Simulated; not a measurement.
# Hg2N4PLi4Sn2Zn2, a composed functional: a self-consistent calculation at fixed positions

Program: an electronic-structure code (development build), plane waves with its own PAW datasets. The cell is a stack of two films. It was generated, and needn't be a real material.

## Input

Lengths are in Å, energies in eV and positions fractional. Keys for the starting density, mixing and convergence are left out.

```yaml
crystal:
  lattice:
    - [4.942652, -0.096807, -0.002333]
    - [2.37515, 4.775882, 0.014015]
    - [-0.005928, 0.038827, 12.257382]
  atoms:
    - { symbol: Hg, position: [0.655145, 0.468009, 0.204171] }
    - { symbol: Hg, position: [0.412228, 0.047572, 0.300944] }
    - { symbol: "N", position: [0.5548, 0.16183, 0.121737] }
    - { symbol: "N", position: [0.24521, 0.730036, 0.2534] }
    - { symbol: "N", position: [0.960474, 0.406572, 0.367038] }
    - { symbol: "N", position: [0.945853, 0.518404, 0.043134] }
    - { symbol: P, position: [0.991132, 0.849732, 0.100655] }
    - { symbol: Li, position: [0.010128, 0.46005, 0.518429] }
    - { symbol: Li, position: [0.35291, 0.772028, 0.79602] }
    - { symbol: Li, position: [0.688195, 0.111998, 0.653493] }
    - { symbol: Li, position: [0.035935, 0.441806, 0.922208] }
    - { symbol: Sn, position: [0.679475, 0.091447, 0.454723] }
    - { symbol: Sn, position: [0.035509, 0.433399, 0.718926] }
    - { symbol: Zn, position: [0.347262, 0.78536, 0.585082] }
    - { symbol: Zn, position: [0.642329, 0.132158, 0.863959] }
kpoints:
  mp_grid: { grid: [4, 4, 2], shift: [0.5, 0.0, 0.5] }
magnetization:
  spin_polarized: false
scf:
  occupations: { method: methfessel_paxton, width: 0.0201 }
  lower_state_search: "off"
hamiltonian:
  pseudopotentials: { kind: paw }
  xc: { exchange: slater, correlation: pbe }
basis:
  ecutwfc: 420
```

## Result

- Free energy: -47888.5514 eV per cell, -3192.5701 eV per atom (its zero depends on the PAW datasets)
- Energy extrapolated to zero smearing: -47888.5513 eV per cell
- Valence electrons: 129
- k-points at the start of the run: 16
- Spin: not polarised

Electrons near each atom are the smooth valence density's integral over a sphere (radii in Å: Hg 1.40, N 1.02, P 1.39, Li 1.40, Sn 1.40, Zn 1.40). The spheres may overlap, only waves up to 11 Å⁻¹ are summed, and the values aren't ionic charges.

| Atom | Electrons |
|---|---|
| Hg 1 | 18.73 |
| Hg 2 | 18.73 |
| N 3 | 4.39 |
| N 4 | 4.51 |
| N 5 | 4.33 |
| N 6 | 4.51 |
| P 7 | 4.19 |
| Li 8 | 3.13 |
| Li 9 | 2.49 |
| Li 10 | 2.79 |
| Li 11 | 4.01 |
| Sn 12 | 12.28 |
| Sn 13 | 12.18 |
| Zn 14 | 10.89 |
| Zn 15 | 10.83 |

Long-wave Fourier components of the smooth valence density, as its integral over the cell times exp(-iG·r), in electrons:

| h k l | d, Å | Re | Im |
|---|---|---|---|
| 0 0 1 | 12.257 | -11.0 | -22.0 |
| 0 0 2 | 6.129 | -25.0 | -1.31 |
| 0 1 0 | 4.821 | 1.12 | -15.5 |
| 0 1 1 | 4.496 | -15.8 | -6.83 |
| 0 1 -1 | 4.477 | -9.43 | -0.47 |
| 1 0 0 | 4.469 | -18.9 | 11.1 |
| 1 1 0 | 4.328 | -9.15 | -1.19 |
| 1 0 -1 | 4.203 | -0.89 | -11.1 |
| 1 0 1 | 4.194 | 11.1 | 30.1 |
| 0 0 3 | 4.086 | -6.11 | 12.5 |
| 1 1 1 | 4.083 | -7.99 | 3.11 |
| 1 1 -1 | 4.078 | 12.9 | 8.17 |
| 0 1 2 | 3.801 | 26.1 | 26.7 |
| 0 1 -2 | 3.778 | -6.04 | -15.6 |

This state isn't known to be the ground state.
